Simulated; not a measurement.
# BaB2O5Cu, PBE: a self-consistent calculation at fixed positions

Program: an electronic-structure code (development build), plane waves with its own PAW datasets. The cell is strained, with displaced atoms. It was generated, and needn't be a real material.

## Input

Lengths are in Å, energies in eV and positions fractional. Keys for the starting density, mixing and convergence are left out.

```yaml
crystal:
  lattice:
    - [3.358707, 4.536647, 0.120713]
    - [3.279096, -4.480315, -0.074786]
    - [0.406776, -0.080531, -4.150379]
  atoms:
    - { symbol: Ba, position: [0.969531, 0.00502, 0.005142] }
    - { symbol: B, position: [0.510659, 0.8998, 0.569885] }
    - { symbol: B, position: [0.139706, 0.526586, 0.412269] }
    - { symbol: O, position: [0.266892, 0.770978, 0.498294] }
    - { symbol: O, position: [0.557105, 0.117523, 0.752959] }
    - { symbol: O, position: [0.898408, 0.44591, 0.252758] }
    - { symbol: O, position: [0.682101, 0.733488, 0.505079] }
    - { symbol: O, position: [0.254688, 0.337784, 0.436613] }
    - { symbol: Cu, position: [0.610054, 0.370743, 0.519611] }
kpoints:
  mp_grid: { grid: [4, 4, 4], shift: [0.0, 0.0, 0.0] }
magnetization:
  spin_polarized: false
scf:
  occupations: { method: fermi_dirac }
  lower_state_search: "off"
hamiltonian:
  pseudopotentials: { kind: paw }
  xc: pbe
basis:
  ecutwfc: 420
```

## Result

- Free energy: -15728.0726 eV per cell, -1747.5636 eV per atom (its zero depends on the PAW datasets)
- Energy extrapolated to zero smearing: -15728.0071 eV per cell
- Valence electrons: 65
- k-points at the start of the run: 36
- Spin: not polarised

Electrons near each atom are the smooth valence density's integral over a sphere (radii in Å: Ba 1.40, B 1.15, O 0.95, Cu 1.40). The spheres may overlap, only waves up to 11 Å⁻¹ are summed, and the values aren't ionic charges.

| Atom | Electrons |
|---|---|
| Ba 1 | 7.33 |
| B 2 | 4.35 |
| B 3 | 4.71 |
| O 4 | 5.98 |
| O 5 | 5.99 |
| O 6 | 5.75 |
| O 7 | 5.72 |
| O 8 | 5.82 |
| Cu 9 | 20.17 |

Long-wave Fourier components of the smooth valence density, as the integral over the cell of the density times exp(-iG·r), in electrons:

| h k l | d, Å | Re | Im |
|---|---|---|---|
| 1 0 0 | 5.384 | -11.1 | 10.1 |
| 0 1 0 | 5.276 | -9.38 | -10.4 |
| 1 -1 0 | 4.505 | -1.59 | -12.1 |
| 0 0 1 | 4.150 | -29.0 | -0.33 |
| 0 1 1 | 3.428 | 18.2 | 13.0 |
| 1 0 1 | 3.369 | 15.9 | -14.1 |
| 1 1 0 | 3.305 | 8.76 | 2.26 |
| 1 0 -1 | 3.211 | 20.6 | 7.59 |
| 1 -1 -1 | 3.118 | -2.41 | 11.6 |
| 0 1 -1 | 3.118 | 15.0 | -4.41 |
| 1 -1 1 | 2.991 | 3.54 | 9.17 |
| 2 -1 0 | 2.756 | 12.7 | 12.9 |
| 1 -2 0 | 2.713 | 11.5 | 9.27 |
| 1 1 1 | 2.708 | -12.7 | 2.80 |

This state isn't known to be the ground state.
